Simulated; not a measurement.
# Ba4Zn2P4, r2SCAN: a self-consistent calculation at fixed positions

Program: an electronic-structure code (development build), plane waves with its own PAW datasets. The cell matches entry 2022224 of the Crystallography Open Database, at 1.029 times its volume per atom.

## Input

Lengths are in Å, energies in eV and positions fractional. Keys for the starting density, mixing and convergence are left out.

```yaml
crystal:
  lattice:
    - [0.0, 0.0, 6.446104]
    - [6.820655, 0.0, 0.0]
    - [3.410327, 6.616721, -3.223052]
  atoms:
    - { symbol: Ba, position: [0.3597, 0.83148, 0.7194] }
    - { symbol: Ba, position: [0.6403, 0.16852, 0.2806] }
    - { symbol: Ba, position: [0.1403, 0.55088, 0.2806] }
    - { symbol: Ba, position: [0.8597, 0.44912, 0.7194] }
    - { symbol: Zn, position: [0.25, 0.0, 0.0] }
    - { symbol: Zn, position: [0.75, 0.0, 0.0] }
    - { symbol: P, position: [0.10649, 0.09359, 0.21298] }
    - { symbol: P, position: [0.89351, 0.90641, 0.78702] }
    - { symbol: P, position: [0.39351, 0.30657, 0.78702] }
    - { symbol: P, position: [0.60649, 0.69343, 0.21298] }
kpoints:
  mp_grid: { grid: [3, 3, 3], shift: [0.0, 0.0, 0.5] }
magnetization:
  spin_polarized: false
scf:
  occupations: { method: fermi_dirac }
  lower_state_search: "off"
hamiltonian:
  pseudopotentials: { kind: paw }
  xc: r2scan
basis:
  ecutwfc: 500
```

## Result

- Free energy: -33556.8433 eV per cell, -3355.6843 eV per atom (its zero depends on the PAW datasets)
- Energy extrapolated to zero smearing: -33556.8420 eV per cell
- Valence electrons: 84
- k-points at the start of the run: 8
- Spin: not polarised

Electrons near each atom are the smooth valence density's integral over a sphere (radii in Å: Ba 1.40, Zn 1.40, P 1.39). The spheres may overlap, only waves up to 11 Å⁻¹ are summed, and the values aren't ionic charges.

| Atom | Electrons |
|---|---|
| Ba 1 | 7.36 |
| Ba 2 | 7.36 |
| Ba 3 | 7.36 |
| Ba 4 | 7.36 |
| Zn 5 | 11.32 |
| Zn 6 | 11.32 |
| P 7 | 4.47 |
| P 8 | 4.47 |
| P 9 | 4.47 |
| P 10 | 4.47 |

Long-wave Fourier components of the smooth valence density, as its integral over the cell times exp(-iG·r), in electrons:

| h k l | d, Å | Re | Im |
|---|---|---|---|
| 0 0 1 | 6.617 | 20.1 | 0.00 |
| 0 1 0 | 6.063 | 18.9 | 0.00 |
| 0 1 1 | 6.063 | 18.9 | 0.00 |
| 1 1 1 | 3.824 | 7.41 | 0.00 |
| 1 1 -1 | 3.824 | -7.41 | 0.00 |
| 1 -1 0 | 3.824 | -7.41 | 0.00 |
| 1 -1 -2 | 3.824 | 7.41 | 0.00 |
| 0 1 2 | 3.704 | 23.0 | 0.00 |
| 0 1 -1 | 3.704 | 23.0 | 0.00 |
| 0 2 1 | 3.410 | -2.39 | 0.00 |
| 0 0 2 | 3.308 | -5.36 | 0.00 |
| 2 0 -1 | 3.223 | 6.74 | 0.00 |
| 0 2 0 | 3.031 | 17.4 | 0.00 |
| 0 2 2 | 3.031 | 17.4 | 0.00 |

This state isn't known to be the ground state.
